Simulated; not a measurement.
# Pb2Mn2O6, r2SCAN +U: a self-consistent calculation at fixed positions

Program: an electronic-structure code (development build), plane waves with its own PAW datasets. The cell is a known structure type with other elements put in, at an estimated volume. It was generated, and needn't be a real material.

## Input

Lengths are in Å, energies in eV and positions fractional. Keys for the starting density, mixing and convergence are left out.

```yaml
crystal:
  lattice:
    - [3.8919421, 3.8919421, 0.0]
    - [0.0, 3.8919421, 4.1421754]
    - [3.8919421, 0.0, 4.1421754]
  atoms:
    - { symbol: Pb, position: [0.0, 0.0, 0.0] }
    - { symbol: Pb, position: [0.5, 0.5, 0.5] }
    - { symbol: Mn, position: [0.2309, 0.2691, 0.2691] }
    - { symbol: Mn, position: [0.7309, 0.7691, 0.7691] }
    - { symbol: O, position: [0.4435, 0.0565, 0.0565] }
    - { symbol: O, position: [0.9435, 0.5565, 0.5565] }
    - { symbol: O, position: [0.4425, 0.5575, 0.0575] }
    - { symbol: O, position: [0.9425, 0.0575, 0.5575] }
    - { symbol: O, position: [0.4425, 0.0575, 0.5575] }
    - { symbol: O, position: [0.9425, 0.5575, 0.0575] }
kpoints:
  mp_grid: { grid: [4, 4, 4], shift: [0.0, 0.0, 0.0] }
magnetization:
  spin_polarized: true
scf:
  occupations: { method: fermi_dirac, width: 0.0117 }
hamiltonian:
  pseudopotentials: { kind: paw }
  xc: r2scan
  hubbard:
    projectors: all-electron-ortho-atomic
    sites: [{ species: Mn, l: d, u_eff: 1.87 }]
basis:
  ecutwfc: 500
```

## Result

- Free energy: -35059.2495 eV per cell, -3505.9249 eV per atom (its zero depends on the PAW datasets)
- Energy extrapolated to zero smearing: -35059.2490 eV per cell
- Valence electrons: 94
- k-points at the start of the run: 13
- Spin: collinear
- Total spin moment of the cell: about 6.0 μB

Electrons near each atom are the smooth valence density's integral over a sphere (radii in Å: Pb 1.40, Mn 1.40, O 0.95). The spheres may overlap, only waves up to 11 Å⁻¹ are summed, and the values aren't ionic charges. The spin moments are the program's own, from other spheres that don't overlap.

| Atom | Electrons | Spin moment, μB |
|---|---|---|
| Pb 1 | 11.81 | 0.00 |
| Pb 2 | 11.81 | 0.00 |
| Mn 3 | 15.23 | 2.67 |
| Mn 4 | 15.23 | 2.67 |
| O 5 | 5.67 | -0.02 |
| O 6 | 5.67 | -0.02 |
| O 7 | 5.68 | -0.09 |
| O 8 | 5.68 | -0.09 |
| O 9 | 5.68 | -0.09 |
| O 10 | 5.68 | -0.09 |

Long-wave Fourier components of the smooth valence density, as the integral over the cell of the density times exp(-iG·r), in electrons:

| h k l | d, Å | Re | Im |
|---|---|---|---|
| 0 1 1 | 4.142 | -11.5 | 12.4 |
| 1 0 1 | 3.892 | -14.7 | 0.00 |
| 1 1 0 | 3.892 | -14.7 | 0.00 |
| 1 0 -1 | 2.836 | 26.6 | -1.01 |
| 1 1 2 | 2.836 | 26.6 | 1.01 |
| 1 2 1 | 2.836 | 26.6 | 1.01 |
| 1 -1 0 | 2.836 | 26.6 | -1.01 |
| 0 1 -1 | 2.752 | 24.3 | 0.00 |
| 2 1 1 | 2.752 | 24.3 | 0.00 |
| 0 0 2 | 2.292 | 10.5 | -10.3 |
| 0 2 0 | 2.292 | 10.5 | -10.3 |
| 2 0 0 | 2.292 | 10.5 | 10.3 |
| 2 2 2 | 2.292 | 10.5 | -10.3 |
| 0 2 2 | 2.071 | 25.4 | -26.1 |

This state isn't known to be the ground state.
